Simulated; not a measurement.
# Ni2F4, LC-ωPBE: a self-consistent calculation at fixed positions

Program: an electronic-structure code (development build), plane waves with its own PAW datasets. The cell is strained, with displaced atoms. It was generated, and needn't be a real material.

## Input

Lengths are in Å, energies in eV and positions fractional. Keys for the starting density, mixing and convergence are left out.

```yaml
crystal:
  lattice:
    - [4.522274, 0.051342, -0.023087]
    - [0.051342, 4.605587, -0.016524]
    - [-0.015312, -0.010959, 3.010667]
  atoms:
    - { symbol: Ni, position: [0.014185, 0.021646, 0.983444], spin: 2.0 }
    - { symbol: Ni, position: [0.485358, 0.498895, 0.507494], spin: -2.0 }
    - { symbol: F, position: [0.305521, 0.334009, 0.007357], spin: 0.0 }
    - { symbol: F, position: [0.20006, 0.797658, 0.516847], spin: 0.0 }
    - { symbol: F, position: [0.709772, 0.699097, 0.004998], spin: 0.0 }
    - { symbol: F, position: [0.831691, 0.185361, 0.468436], spin: 0.0 }
kpoints:
  mp_grid: { grid: [4, 4, 6], shift: [0, 0, 0] }
magnetization:
  spin_polarized: true
scf:
  occupations: { method: fermi_dirac }
hamiltonian:
  pseudopotentials: { kind: paw }
  xc: lc_wpbe
basis:
  ecutwfc: 420
```

## Result

- Free energy: -14918.4970 eV per cell, -2486.4162 eV per atom (its zero depends on the PAW datasets)
- Energy extrapolated to zero smearing: -14918.4970 eV per cell
- Valence electrons: 64
- k-points at the start of the run: 52
- Spin: collinear
- Total spin moment of the cell: about 0.0 μB

Electrons near each atom are the smooth valence density's integral over a sphere (radii in Å: Ni 1.38, F 0.96). The spheres may overlap, only waves up to 11 Å⁻¹ are summed, and the values aren't ionic charges. The spin moments are the program's own, from other spheres that don't overlap.

| Atom | Electrons | Spin moment, μB |
|---|---|---|
| Ni 1 | 18.04 | 1.69 |
| Ni 2 | 18.00 | -1.70 |
| F 3 | 6.82 | -0.04 |
| F 4 | 6.80 | 0.02 |
| F 5 | 6.76 | -0.03 |
| F 6 | 6.82 | 0.05 |

Long-wave Fourier components of the smooth valence density, as its integral over the cell times exp(-iG·r), in electrons:

| h k l | d, Å | Re | Im |
|---|---|---|---|
| 0 1 0 | 4.605 | -0.96 | -1.37 |
| 1 0 0 | 4.521 | 1.33 | -3.07 |
| 1 1 0 | 3.263 | 30.2 | -0.98 |
| 1 -1 0 | 3.191 | 30.5 | 3.69 |
| 0 0 1 | 3.010 | 0.08 | 1.10 |
| 0 1 -1 | 2.528 | 18.3 | -2.02 |
| 1 0 -1 | 2.518 | 16.1 | 0.14 |
| 0 1 1 | 2.512 | 15.7 | -0.78 |
| 1 0 1 | 2.494 | 18.9 | 1.13 |
| 0 2 0 | 2.302 | 9.97 | -2.46 |
| 2 0 0 | 2.261 | 9.24 | 2.02 |
| 1 1 -1 | 2.226 | -15.8 | -3.79 |
| 1 1 1 | 2.199 | -15.3 | -0.71 |
| 1 -1 -1 | 2.192 | 13.9 | -2.38 |

This state isn't known to be the ground state.
